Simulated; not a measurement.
# Mn4Sn2, PBE: a self-consistent calculation at fixed positions

Program: an electronic-structure code (development build), plane waves with its own PAW datasets. The cell matches entry 1538808 of the Crystallography Open Database, at 0.971 times its volume per atom.

## Input

Lengths are in Å, energies in eV and positions fractional. Keys for the starting density, mixing and convergence are left out.

```yaml
crystal:
  lattice:
    - [2.17474, 3.766757, 0.0]
    - [-2.17474, 3.766757, 0.0]
    - [0.0, 0.0, 5.40417]
  atoms:
    - { symbol: Mn, position: [0.3333, 0.3334, 0.75] }
    - { symbol: Mn, position: [0.6666, 0.6667, 0.25] }
    - { symbol: Mn, position: [0.0, 0.0, 0.0] }
    - { symbol: Mn, position: [0.0, 0.0, 0.5] }
    - { symbol: Sn, position: [0.3333, 0.3334, 0.25] }
    - { symbol: Sn, position: [0.6666, 0.6667, 0.75] }
kpoints:
  mp_grid: { grid: [5, 5, 4], shift: [0.0, 0.0, 0.0] }
magnetization:
  spin_polarized: false
scf:
  occupations: { method: fermi_dirac }
  lower_state_search: "off"
hamiltonian:
  pseudopotentials: { kind: paw }
  xc: pbe
basis:
  ecutwfc: 420
```

## Result

- Free energy: -27640.2933 eV per cell, -4606.7155 eV per atom (its zero depends on the PAW datasets)
- Energy extrapolated to zero smearing: -27639.9972 eV per cell
- Valence electrons: 88
- k-points at the start of the run: 27
- Spin: not polarised

Electrons near each atom are the smooth valence density's integral over a sphere (radii in Å: Mn 1.40, Sn 1.40). The spheres may overlap, only waves up to 11 Å⁻¹ are summed, and the values aren't ionic charges.

| Atom | Electrons |
|---|---|
| Mn 1 | 14.77 |
| Mn 2 | 14.77 |
| Mn 3 | 14.47 |
| Mn 4 | 14.47 |
| Sn 5 | 12.63 |
| Sn 6 | 12.63 |

Long-wave Fourier components of the smooth valence density, as its integral over the cell times exp(-iG·r), in electrons:

| h k l | d, Å | Re | Im |
|---|---|---|---|
| 1 0 0 | 3.767 | 2.06 | -0.01 |
| 0 1 0 | 3.767 | 2.06 | 0.01 |
| 1 1 0 | 3.767 | 2.07 | 0.00 |
| 1 0 1 | 3.090 | 3.94 | 0.00 |
| 1 0 -1 | 3.090 | -3.94 | 0.00 |
| 0 1 1 | 3.090 | 3.94 | 0.00 |
| 0 1 -1 | 3.090 | -3.94 | 0.00 |
| 1 1 1 | 3.090 | -3.94 | 0.00 |
| 1 1 -1 | 3.090 | 3.94 | 0.00 |
| 0 0 2 | 2.702 | -15.0 | 0.00 |
| 0 1 2 | 2.196 | 30.4 | 0.00 |
| 0 1 -2 | 2.196 | 30.4 | 0.00 |
| 1 0 2 | 2.196 | 30.4 | 0.00 |
| 1 0 -2 | 2.196 | 30.4 | 0.00 |

This state isn't known to be the ground state.
